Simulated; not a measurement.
# Ni8P8, PBE: a self-consistent calculation at fixed positions

Program: an electronic-structure code (development build), plane waves with its own PAW datasets. The cell is disordered. It was generated, and needn't be a real material.

## Input

Lengths are in Å, energies in eV and positions fractional. Keys for the starting density, mixing and convergence are left out.

```yaml
crystal:
  lattice:
    - [6.69057, 0.640758, -0.125935]
    - [-0.074185, 6.139271, -0.578714]
    - [1.389054, -0.803059, 5.704446]
  atoms:
    - { symbol: Ni, position: [0.866562, 0.036664, 0.079728] }
    - { symbol: Ni, position: [0.652664, 0.947938, 0.475735] }
    - { symbol: Ni, position: [0.99341, 0.659881, 0.778835] }
    - { symbol: Ni, position: [0.291149, 0.720815, 0.462335] }
    - { symbol: Ni, position: [0.635677, 0.519727, 0.192561] }
    - { symbol: Ni, position: [0.949338, 0.627409, 0.354599] }
    - { symbol: Ni, position: [0.428662, 0.871978, 0.849374] }
    - { symbol: Ni, position: [0.481209, 0.449962, 0.650158] }
    - { symbol: P, position: [0.954385, 0.278334, 0.810457] }
    - { symbol: P, position: [0.12818, 0.01787, 0.316981] }
    - { symbol: P, position: [0.231042, 0.243077, 0.055645] }
    - { symbol: P, position: [0.618424, 0.192984, 0.876491] }
    - { symbol: P, position: [0.837904, 0.29191, 0.467859] }
    - { symbol: P, position: [0.23696, 0.615103, 0.030574] }
    - { symbol: P, position: [0.479088, 0.183838, 0.27167] }
    - { symbol: P, position: [0.293963, 0.1241, 0.63128] }
kpoints:
  mp_grid: { grid: [3, 3, 3], shift: [0.5, 0.5, 0.0] }
magnetization:
  spin_polarized: false
scf:
  occupations: { method: fermi_dirac }
  lower_state_search: "off"
hamiltonian:
  pseudopotentials: { kind: paw }
  xc: pbe
basis:
  ecutwfc: 420
```

## Result

- Free energy: -52758.1442 eV per cell, -3297.3840 eV per atom (its zero depends on the PAW datasets)
- Energy extrapolated to zero smearing: -52757.9356 eV per cell
- Valence electrons: 184
- k-points at the start of the run: 14
- Spin: not polarised

Electrons near each atom are the smooth valence density's integral over a sphere (radii in Å: Ni 1.38, P 1.39). The spheres may overlap, only waves up to 11 Å⁻¹ are summed, and the values aren't ionic charges.

| Atom | Electrons |
|---|---|
| Ni 1 | 17.61 |
| Ni 2 | 17.61 |
| Ni 3 | 17.38 |
| Ni 4 | 17.58 |
| Ni 5 | 17.38 |
| Ni 6 | 17.53 |
| Ni 7 | 17.65 |
| Ni 8 | 17.68 |
| P 9 | 4.77 |
| P 10 | 4.76 |
| P 11 | 4.86 |
| P 12 | 4.85 |
| P 13 | 4.69 |
| P 14 | 4.62 |
| P 15 | 4.81 |
| P 16 | 4.98 |

Long-wave Fourier components of the smooth valence density, as its integral over the cell times exp(-iG·r), in electrons:

| h k l | d, Å | Re | Im |
|---|---|---|---|
| 1 0 0 | 6.521 | -11.3 | 11.4 |
| 0 1 0 | 5.948 | -7.40 | 33.9 |
| 0 0 1 | 5.617 | -16.2 | -0.81 |
| 1 0 1 | 4.837 | 33.6 | -5.63 |
| 1 1 0 | 4.729 | 11.3 | 14.2 |
| 0 1 -1 | 4.718 | 15.4 | -18.0 |
| 1 -1 0 | 4.122 | -16.1 | -2.94 |
| 1 -1 1 | 3.983 | 10.6 | -12.9 |
| 1 0 -1 | 3.844 | -9.94 | 19.1 |
| 1 1 -1 | 3.680 | 10.9 | -6.34 |
| 0 1 1 | 3.651 | 9.43 | -14.4 |
| 1 1 1 | 3.558 | 1.45 | -19.5 |
| 2 0 0 | 3.260 | 24.7 | 17.2 |
| 2 0 1 | 3.150 | -7.97 | 38.4 |

This state isn't known to be the ground state.
